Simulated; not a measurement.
# Yb3Li3Bi3, a composed functional: a self-consistent calculation at fixed positions

Program: an electronic-structure code (development build), plane waves with its own PAW datasets. The cell is a known structure type with other elements put in, at an estimated volume. It was generated, and needn't be a real material.

## Input

Lengths are in Å, energies in eV and positions fractional. Keys for the starting density, mixing and convergence are left out.

```yaml
crystal:
  lattice:
    - [2.469975, 4.278119, 0.0]
    - [-2.469975, 4.278119, 0.0]
    - [0.0, 0.0, 10.969742]
  atoms:
    - { symbol: Yb, position: [0.0, 0.0, 0.3334] }
    - { symbol: Yb, position: [0.0, 0.0, 0.6666] }
    - { symbol: Yb, position: [0.0, 0.0, 0.0] }
    - { symbol: Li, position: [0.3333, 0.3334, 0.196] }
    - { symbol: Li, position: [0.3334, 0.3333, 0.804] }
    - { symbol: Li, position: [0.6667, 0.6666, 0.5] }
    - { symbol: Bi, position: [0.6667, 0.6666, 0.1544] }
    - { symbol: Bi, position: [0.6666, 0.6667, 0.8456] }
    - { symbol: Bi, position: [0.3333, 0.3334, 0.5] }
kpoints:
  mp_grid: { grid: [4, 4, 2], shift: [0.0, 0.0, 0.0] }
magnetization:
  spin_polarized: false
scf:
  occupations: { method: fermi_dirac }
  lower_state_search: "off"
hamiltonian:
  pseudopotentials: { kind: paw }
  xc: { exchange: b88, correlation: lda }
basis:
  ecutwfc: 420
```

## Result

- Free energy: -79978.9908 eV per cell, -8886.5545 eV per atom (its zero depends on the PAW datasets)
- Energy extrapolated to zero smearing: -79978.8789 eV per cell
- Valence electrons: 126
- k-points at the start of the run: 20
- Spin: not polarised

Electrons near each atom are the smooth valence density's integral over a sphere (radii in Å: Yb 1.40, Li 1.40, Bi 1.40). The spheres may overlap, only waves up to 11 Å⁻¹ are summed, and the values aren't ionic charges.

| Atom | Electrons |
|---|---|
| Yb 1 | 22.05 |
| Yb 2 | 22.05 |
| Yb 3 | 22.06 |
| Li 4 | 2.64 |
| Li 5 | 2.64 |
| Li 6 | 2.64 |
| Bi 7 | 13.06 |
| Bi 8 | 13.06 |
| Bi 9 | 13.07 |

Long-wave Fourier components of the smooth valence density, as its integral over the cell times exp(-iG·r), in electrons:

| h k l | d, Å | Re | Im |
|---|---|---|---|
| 0 0 1 | 10.970 | 0.87 | 0.00 |
| 0 0 2 | 5.485 | 2.00 | 0.00 |
| 0 1 0 | 4.278 | 38.8 | 7.50 |
| 1 0 0 | 4.278 | 38.8 | 7.49 |
| 1 1 0 | 4.278 | 38.8 | -7.50 |
| 0 1 1 | 3.986 | -0.28 | 15.9 |
| 0 1 -1 | 3.986 | -0.28 | 15.9 |
| 1 0 1 | 3.986 | -0.28 | 15.9 |
| 1 0 -1 | 3.986 | -0.29 | 15.9 |
| 1 1 1 | 3.986 | -0.28 | -15.9 |
| 1 1 -1 | 3.986 | -0.28 | -15.9 |
| 0 0 3 | 3.657 | 20.6 | 0.00 |
| 0 1 2 | 3.373 | -0.63 | -9.09 |
| 0 1 -2 | 3.373 | -0.63 | -9.10 |

This state isn't known to be the ground state.
